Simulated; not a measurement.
# OHgN3Se6, r2SCAN with spin-orbit coupling: a self-consistent calculation at fixed positions

Program: an electronic-structure code (development build), plane waves with its own PAW datasets. The cell is a known structure type with other elements put in, then strained and with its atoms displaced. It was generated, and needn't be a real material.

## Input

Lengths are in Å, energies in eV and positions fractional. Keys for the starting density, mixing and convergence are left out.

```yaml
crystal:
  lattice:
    - [6.183419, 0.165053, 0.041034]
    - [0.165053, 6.258932, -0.069812]
    - [0.041034, -0.069812, 6.514951]
  atoms:
    - { symbol: O, position: [0.997819, 0.001032, 0.997784] }
    - { symbol: Hg, position: [0.512762, 0.509951, 0.507098] }
    - { symbol: "N", position: [0.000893, 0.49646, 0.495881] }
    - { symbol: "N", position: [0.495031, 0.007821, 0.501563] }
    - { symbol: "N", position: [0.50014, 0.498489, 0.006921] }
    - { symbol: Se, position: [0.992906, 0.250524, 0.502264] }
    - { symbol: Se, position: [0.989247, 0.759041, 0.504988] }
    - { symbol: Se, position: [0.501387, 0.985938, 0.242296] }
    - { symbol: Se, position: [0.501518, 0.009349, 0.764844] }
    - { symbol: Se, position: [0.245136, 0.497035, 0.000932] }
    - { symbol: Se, position: [0.769898, 0.503104, 0.003353] }
kpoints:
  mp_grid: { grid: [3, 3, 3], shift: [0.5, 0.0, 0.5] }
magnetization:
  noncollinear: true
  spin_orbit: true
scf:
  occupations: { method: fermi_dirac, width: 0.1288 }
hamiltonian:
  pseudopotentials: { kind: paw_fr }
  xc: r2scan
total_charge: 1
basis:
  ecutwfc: 500
```

## Result

- Free energy: -48365.2487 eV per cell, -4396.8408 eV per atom (its zero depends on the PAW datasets)
- Energy extrapolated to zero smearing: -48365.0687 eV per cell
- Valence electrons: 136
- k-points at the start of the run: 14
- Spin: spinor wavefunctions, with every site's spin moment under 0.01 μB

Electrons near each atom are the smooth valence density's integral over a sphere (radii in Å: O 0.95, Hg 1.40, N 1.02, Se 1.40). The spheres may overlap, only waves up to 11 Å⁻¹ are summed, and the values aren't ionic charges.

| Atom | Electrons |
|---|---|
| O 1 | 5.20 |
| Hg 2 | 18.52 |
| N 3 | 5.44 |
| N 4 | 5.05 |
| N 5 | 5.31 |
| Se 6 | 15.72 |
| Se 7 | 15.41 |
| Se 8 | 15.23 |
| Se 9 | 15.17 |
| Se 10 | 15.59 |
| Se 11 | 15.32 |

Long-wave Fourier components of the smooth valence density, as its integral over the cell times exp(-iG·r), in electrons:

| h k l | d, Å | Re | Im |
|---|---|---|---|
| 0 0 1 | 6.513 | -14.6 | 0.84 |
| 0 1 0 | 6.251 | -15.7 | 1.16 |
| 1 0 0 | 6.176 | -14.2 | 3.12 |
| 0 1 -1 | 4.561 | -9.29 | -0.85 |
| 1 1 0 | 4.515 | -10.9 | -2.22 |
| 1 0 1 | 4.513 | -8.42 | -2.59 |
| 0 1 1 | 4.460 | -5.95 | -0.75 |
| 1 0 -1 | 4.451 | -8.58 | -2.53 |
| 1 -1 0 | 4.281 | -9.01 | 0.25 |
| 1 1 -1 | 3.721 | -0.21 | 1.57 |
| 1 1 1 | 3.700 | -4.35 | 2.91 |
| 1 -1 1 | 3.619 | -0.25 | 1.16 |
| 1 -1 -1 | 3.537 | -3.73 | -0.16 |
| 0 0 2 | 3.257 | 50.9 | -1.87 |

A later search on this cell and these settings reached a lower state, so the state above isn't the ground state.
